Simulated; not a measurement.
# Zn3Ca3As3, PBE: a self-consistent calculation at fixed positions

Program: an electronic-structure code (development build), plane waves with its own PAW datasets. The cell is a known structure type with other elements put in, at an estimated volume. It was generated, and needn't be a real material.

## Input

Lengths are in Å, energies in eV and positions fractional. Keys for the starting density, mixing and convergence are left out.

```yaml
crystal:
  lattice:
    - [7.103243, 0.0, 0.0]
    - [-3.551622, 6.151592, 0.0]
    - [0.0, 0.0, 4.210279]
  atoms:
    - { symbol: Zn, position: [0.2492, 0.0, 0.0] }
    - { symbol: Zn, position: [0.7508, 0.7508, 0.0] }
    - { symbol: Zn, position: [0.0, 0.2492, 0.0] }
    - { symbol: Ca, position: [0.5854, 0.0, 0.5] }
    - { symbol: Ca, position: [0.4146, 0.4146, 0.5] }
    - { symbol: Ca, position: [0.0, 0.5854, 0.5] }
    - { symbol: As, position: [0.3333, 0.6667, 0.0] }
    - { symbol: As, position: [0.6667, 0.3333, 0.0] }
    - { symbol: As, position: [0.0, 0.0, 0.5] }
kpoints:
  mp_grid: { grid: [3, 3, 4], shift: [0.0, 0.0, 0.5] }
magnetization:
  spin_polarized: false
scf:
  occupations: { method: fermi_dirac }
  lower_state_search: "off"
hamiltonian:
  pseudopotentials: { kind: paw }
  xc: pbe
basis:
  ecutwfc: 420
```

## Result

- Free energy: -29981.6199 eV per cell, -3331.2911 eV per atom (its zero depends on the PAW datasets)
- Energy extrapolated to zero smearing: -29981.5342 eV per cell
- Valence electrons: 111
- k-points at the start of the run: 8
- Spin: not polarised

Electrons near each atom are the smooth valence density's integral over a sphere (radii in Å: Zn 1.40, Ca 1.40, As 1.40). The spheres may overlap, only waves up to 11 Å⁻¹ are summed, and the values aren't ionic charges.

| Atom | Electrons |
|---|---|
| Zn 1 | 11.22 |
| Zn 2 | 11.22 |
| Zn 3 | 11.22 |
| Ca 4 | 8.53 |
| Ca 5 | 8.53 |
| Ca 6 | 8.53 |
| As 7 | 14.15 |
| As 8 | 14.15 |
| As 9 | 14.05 |

Long-wave Fourier components of the smooth valence density, as its integral over the cell times exp(-iG·r), in electrons:

| h k l | d, Å | Re | Im |
|---|---|---|---|
| 1 0 0 | 6.152 | 4.93 | 0.00 |
| 0 1 0 | 6.152 | 4.93 | 0.00 |
| 1 -1 0 | 6.152 | 4.91 | 0.00 |
| 0 0 1 | 4.210 | 20.4 | 0.00 |
| 1 1 0 | 3.552 | 16.5 | -6.02 |
| 1 -2 0 | 3.552 | 16.5 | -6.02 |
| 2 -1 0 | 3.552 | 16.5 | 6.02 |
| 1 0 1 | 3.474 | -8.34 | 0.00 |
| 1 0 -1 | 3.474 | -8.34 | 0.00 |
| 0 1 1 | 3.474 | -8.34 | 0.00 |
| 0 1 -1 | 3.474 | -8.34 | 0.00 |
| 1 -1 1 | 3.474 | -8.36 | 0.00 |
| 1 -1 -1 | 3.474 | -8.36 | 0.00 |
| 2 0 0 | 3.076 | 2.56 | 0.00 |

This state isn't known to be the ground state.
